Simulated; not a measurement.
# O2Y2Se, r2SCAN: a self-consistent calculation at fixed positions

Program: an electronic-structure code (development build), plane waves with its own PAW datasets. The cell is a known structure type with other elements put in, at an estimated volume. It was generated, and needn't be a real material.

## Input

Lengths are in Å, energies in eV and positions fractional. Keys for the starting density, mixing and convergence are left out.

```yaml
crystal:
  lattice:
    - [3.888462, 0.0, 0.0]
    - [-1.944231, 3.367508, 0.0]
    - [0.0, 0.0, 6.910779]
  atoms:
    - { symbol: O, position: [0.3333, 0.6667, 0.62] }
    - { symbol: O, position: [0.6667, 0.3333, 0.38] }
    - { symbol: "Y", position: [0.3333, 0.6667, 0.29] }
    - { symbol: "Y", position: [0.6667, 0.3333, 0.71] }
    - { symbol: Se, position: [0.0, 0.0, 0.0] }
kpoints:
  mp_grid: { grid: [5, 5, 3], shift: [0.0, 0.0, 0.0] }
magnetization:
  spin_polarized: false
scf:
  occupations: { method: gaussian, width: 0.0112 }
  lower_state_search: "off"
hamiltonian:
  pseudopotentials: { kind: paw }
  xc: r2scan
basis:
  ecutwfc: 500
```

## Result

- Free energy: -14346.6010 eV per cell, -2869.3202 eV per atom (its zero depends on the PAW datasets)
- Energy extrapolated to zero smearing: -14346.6010 eV per cell
- Valence electrons: 50
- k-points at the start of the run: 24
- Spin: not polarised

Electrons near each atom are the smooth valence density's integral over a sphere (radii in Å: O 0.95, Y 1.40, Se 1.40). The spheres may overlap, only waves up to 11 Å⁻¹ are summed, and the values aren't ionic charges.

| Atom | Electrons |
|---|---|
| O 1 | 5.73 |
| O 2 | 5.73 |
| Y 3 | 8.85 |
| Y 4 | 8.85 |
| Se 5 | 15.21 |

Long-wave Fourier components of the smooth valence density, as its integral over the cell times exp(-iG·r), in electrons:

| h k l | d, Å | Re | Im |
|---|---|---|---|
| 0 0 1 | 6.911 | 1.88 | 0.00 |
| 0 0 2 | 3.455 | 2.04 | 0.00 |
| 0 1 0 | 3.368 | 0.89 | 0.00 |
| 1 0 0 | 3.368 | 0.89 | 0.00 |
| 1 -1 0 | 3.368 | 0.88 | 0.00 |
| 0 1 1 | 3.027 | 19.1 | 0.00 |
| 0 1 -1 | 3.027 | 12.4 | 0.00 |
| 1 0 1 | 3.027 | 12.4 | 0.00 |
| 1 0 -1 | 3.027 | 19.1 | 0.00 |
| 1 -1 1 | 3.027 | 19.1 | 0.00 |
| 1 -1 -1 | 3.027 | 12.4 | 0.00 |
| 0 1 2 | 2.412 | 15.8 | 0.00 |
| 0 1 -2 | 2.412 | 9.18 | 0.00 |
| 1 0 2 | 2.412 | 9.18 | 0.00 |

This state isn't known to be the ground state.
